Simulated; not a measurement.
# Sr2Ag2Sn2, r2SCAN: a self-consistent calculation at fixed positions

Program: an electronic-structure code (development build), plane waves with its own PAW datasets. The cell is a known structure type with other elements put in, at an estimated volume. It was generated, and needn't be a real material.

## Input

Lengths are in Å, energies in eV and positions fractional. Keys for the starting density, mixing and convergence are left out.

```yaml
crystal:
  lattice:
    - [4.690843, 0.0, 0.0]
    - [-2.345422, 4.062391, 0.0]
    - [0.0, 0.0, 8.587278]
  atoms:
    - { symbol: Sr, position: [0.0, 0.0, 0.0] }
    - { symbol: Sr, position: [0.0, 0.0, 0.5] }
    - { symbol: Ag, position: [0.3333, 0.6667, 0.75] }
    - { symbol: Ag, position: [0.6666, 0.3333, 0.25] }
    - { symbol: Sn, position: [0.3333, 0.6667, 0.25] }
    - { symbol: Sn, position: [0.6666, 0.3333, 0.75] }
kpoints:
  mp_grid: { grid: [5, 5, 2], shift: [0.0, 0.0, 0.0] }
magnetization:
  spin_polarized: false
scf:
  occupations: { method: fermi_dirac, width: 0.0237 }
  lower_state_search: "off"
hamiltonian:
  pseudopotentials: { kind: paw }
  xc: r2scan
basis:
  ecutwfc: 500
```

## Result

- Free energy: -34398.4536 eV per cell, -5733.0756 eV per atom (its zero depends on the PAW datasets)
- Energy extrapolated to zero smearing: -34398.4494 eV per cell
- Valence electrons: 86
- k-points at the start of the run: 18
- Spin: not polarised

Electrons near each atom are the smooth valence density's integral over a sphere (radii in Å: Sr 1.40, Ag 1.40, Sn 1.40). The spheres may overlap, only waves up to 11 Å⁻¹ are summed, and the values aren't ionic charges.

| Atom | Electrons |
|---|---|
| Sr 1 | 8.02 |
| Sr 2 | 8.02 |
| Ag 3 | 18.19 |
| Ag 4 | 18.19 |
| Sn 5 | 12.38 |
| Sn 6 | 12.38 |

Long-wave Fourier components of the smooth valence density, as its integral over the cell times exp(-iG·r), in electrons:

| h k l | d, Å | Re | Im |
|---|---|---|---|
| 0 0 2 | 4.294 | -38.9 | 0.00 |
| 0 1 0 | 4.062 | -12.9 | 0.00 |
| 1 -1 0 | 4.062 | -12.9 | -0.01 |
| 1 0 0 | 4.062 | -12.9 | -0.01 |
| 0 1 1 | 3.672 | -8.26 | 0.00 |
| 0 1 -1 | 3.672 | 8.26 | 0.00 |
| 1 -1 1 | 3.672 | -8.26 | 0.00 |
| 1 -1 -1 | 3.672 | 8.26 | 0.00 |
| 1 0 1 | 3.672 | 8.26 | 0.00 |
| 1 0 -1 | 3.672 | -8.26 | 0.00 |
| 0 1 2 | 2.951 | 29.5 | 0.00 |
| 0 1 -2 | 2.951 | 29.5 | 0.00 |
| 1 0 2 | 2.951 | 29.5 | 0.01 |
| 1 0 -2 | 2.951 | 29.5 | 0.01 |

This state isn't known to be the ground state.
